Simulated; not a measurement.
# BiCa2N2, r2SCAN: a self-consistent calculation at fixed positions

Program: an electronic-structure code (development build), plane waves with its own PAW datasets. The cell is a known structure type with other elements put in, then strained and with its atoms displaced. It was generated, and needn't be a real material.

## Input

Lengths are in Å, energies in eV and positions fractional. Keys for the starting density, mixing and convergence are left out.

```yaml
crystal:
  lattice:
    - [-0.077976, 3.917429, 0.005901]
    - [3.722072, -0.077976, 0.04919]
    - [1.735169, 1.909305, -6.702545]
  atoms:
    - { symbol: Bi, position: [0.974587, 0.000688, 0.992425] }
    - { symbol: Ca, position: [0.333878, 0.348122, 0.351407] }
    - { symbol: Ca, position: [0.632418, 0.683356, 0.681049] }
    - { symbol: "N", position: [0.087196, 0.132896, 0.733874] }
    - { symbol: "N", position: [0.86923, 0.850243, 0.247902] }
kpoints:
  mp_grid: { grid: [5, 5, 3], shift: [0.5, 0.5, 0.0] }
magnetization:
  spin_polarized: false
scf:
  occupations: { method: fermi_dirac }
  lower_state_search: "off"
hamiltonian:
  pseudopotentials: { kind: paw }
  xc: r2scan
basis:
  ecutwfc: 500
```

## Result

- Free energy: -16820.1466 eV per cell, -3364.0293 eV per atom (its zero depends on the PAW datasets)
- Energy extrapolated to zero smearing: -16820.1243 eV per cell
- Valence electrons: 45
- k-points at the start of the run: 38
- Spin: not polarised

Electrons near each atom are the smooth valence density's integral over a sphere (radii in Å: Bi 1.40, Ca 1.40, N 1.02). The spheres may overlap, only waves up to 11 Å⁻¹ are summed, and the values aren't ionic charges.

| Atom | Electrons |
|---|---|
| Bi 1 | 14.07 |
| Ca 2 | 8.40 |
| Ca 3 | 8.44 |
| N 4 | 5.13 |
| N 5 | 5.12 |

Long-wave Fourier components of the smooth valence density, as its integral over the cell times exp(-iG·r), in electrons:

| h k l | d, Å | Re | Im |
|---|---|---|---|
| 0 0 1 | 6.728 | 3.82 | 1.48 |
| 1 0 0 | 3.763 | 7.92 | 1.58 |
| 1 0 1 | 3.755 | 8.93 | 2.88 |
| 0 1 0 | 3.609 | 7.91 | 0.87 |
| 0 1 1 | 3.561 | 8.80 | 2.31 |
| 0 0 2 | 3.364 | -4.56 | 1.17 |
| 1 0 -1 | 2.955 | 13.6 | 2.77 |
| 1 0 2 | 2.944 | 12.6 | -0.63 |
| 0 1 -1 | 2.901 | 12.8 | -0.33 |
| 0 1 2 | 2.827 | 12.7 | -3.34 |
| 1 -1 0 | 2.753 | 23.4 | 3.80 |
| 1 1 1 | 2.643 | 22.5 | 1.92 |
| 1 -1 1 | 2.563 | -1.07 | 0.55 |
| 1 -1 -1 | 2.533 | 3.46 | -0.45 |

This state isn't known to be the ground state.
